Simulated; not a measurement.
# O8W2Fe2, PBE +U: a self-consistent calculation at fixed positions

Program: an electronic-structure code (development build), plane waves with its own PAW datasets. The cell is a known structure type with other elements put in, at an estimated volume. It was generated, and needn't be a real material.

## Input

Lengths are in Å, energies in eV and positions fractional. Keys for the starting density, mixing and convergence are left out.

```yaml
crystal:
  lattice:
    - [4.8500528, 0.0, 0.0]
    - [0.0, 5.78169599, 0.0]
    - [-0.10331888, 0.0, 5.01619196]
  atoms:
    - { symbol: O, position: [0.2524, 0.3707, 0.3918] }
    - { symbol: O, position: [0.7476, 0.3707, 0.1082] }
    - { symbol: O, position: [0.7476, 0.6293, 0.6082] }
    - { symbol: O, position: [0.2524, 0.6293, 0.8918] }
    - { symbol: O, position: [0.2132, 0.1026, 0.9394] }
    - { symbol: O, position: [0.7868, 0.1026, 0.5606] }
    - { symbol: O, position: [0.7868, 0.8974, 0.0606] }
    - { symbol: O, position: [0.2132, 0.8974, 0.4394] }
    - { symbol: W, position: [0.0, 0.1853, 0.25], spin: 1.0 }
    - { symbol: W, position: [0.0, 0.8147, 0.75], spin: -1.0 }
    - { symbol: Fe, position: [0.5, 0.6866, 0.25], spin: 4.0 }
    - { symbol: Fe, position: [0.5, 0.3134, 0.75], spin: -4.0 }
kpoints:
  mp_grid: { grid: [4, 3, 4], shift: [0.0, 0.5, 0.0] }
magnetization:
  spin_polarized: true
scf:
  occupations: { method: fermi_dirac, width: 0.0474 }
hamiltonian:
  pseudopotentials: { kind: paw }
  xc: pbe
  hubbard:
    projectors: all-electron-ortho-atomic
    sites: [{ species: Fe, l: d, u_eff: 1.13 }]
basis:
  ecutwfc: 420
```

## Result

- Free energy: -34270.5908 eV per cell, -2855.8826 eV per atom (its zero depends on the PAW datasets)
- Energy extrapolated to zero smearing: -34270.5908 eV per cell
- Valence electrons: 108
- k-points at the start of the run: 20
- Spin: collinear
- Total spin moment of the cell: about 0.0 μB

Electrons near each atom are the smooth valence density's integral over a sphere (radii in Å: O 0.95, W 1.40, Fe 1.40). The spheres may overlap, only waves up to 11 Å⁻¹ are summed, and the values aren't ionic charges. The spin moments are the program's own, from other spheres that don't overlap.

| Atom | Electrons | Spin moment, μB |
|---|---|---|
| O 1 | 5.79 | 0.00 |
| O 2 | 5.79 | 0.00 |
| O 3 | 5.79 | 0.00 |
| O 4 | 5.79 | 0.00 |
| O 5 | 5.75 | -0.04 |
| O 6 | 5.75 | -0.04 |
| O 7 | 5.75 | 0.04 |
| O 8 | 5.75 | 0.04 |
| W 9 | 13.62 | -0.01 |
| W 10 | 13.62 | 0.01 |
| Fe 11 | 15.15 | 3.36 |
| Fe 12 | 15.15 | -3.36 |

Long-wave Fourier components of the smooth valence density, as the integral over the cell of the density times exp(-iG·r), in electrons:

| h k l | d, Å | Re | Im |
|---|---|---|---|
| 0 1 0 | 5.782 | 0.43 | 0.00 |
| 1 0 0 | 4.849 | -1.96 | 0.00 |
| 0 1 1 | 3.789 | 2.27 | 0.00 |
| 0 1 -1 | 3.789 | -2.27 | 0.00 |
| 1 1 0 | 3.715 | 20.3 | 0.00 |
| 1 -1 0 | 3.715 | 20.3 | 0.00 |
| 1 1 -1 | 3.008 | 33.3 | 0.00 |
| 1 -1 -1 | 3.008 | -33.3 | 0.00 |
| 1 1 1 | 2.963 | -32.1 | 0.00 |
| 1 -1 1 | 2.963 | 32.1 | 0.00 |
| 0 2 0 | 2.891 | -21.0 | 0.00 |
| 0 0 2 | 2.508 | -17.1 | 0.00 |
| 0 2 1 | 2.505 | -7.35 | 0.00 |
| 0 2 -1 | 2.505 | 7.35 | 0.00 |

This state isn't known to be the ground state.
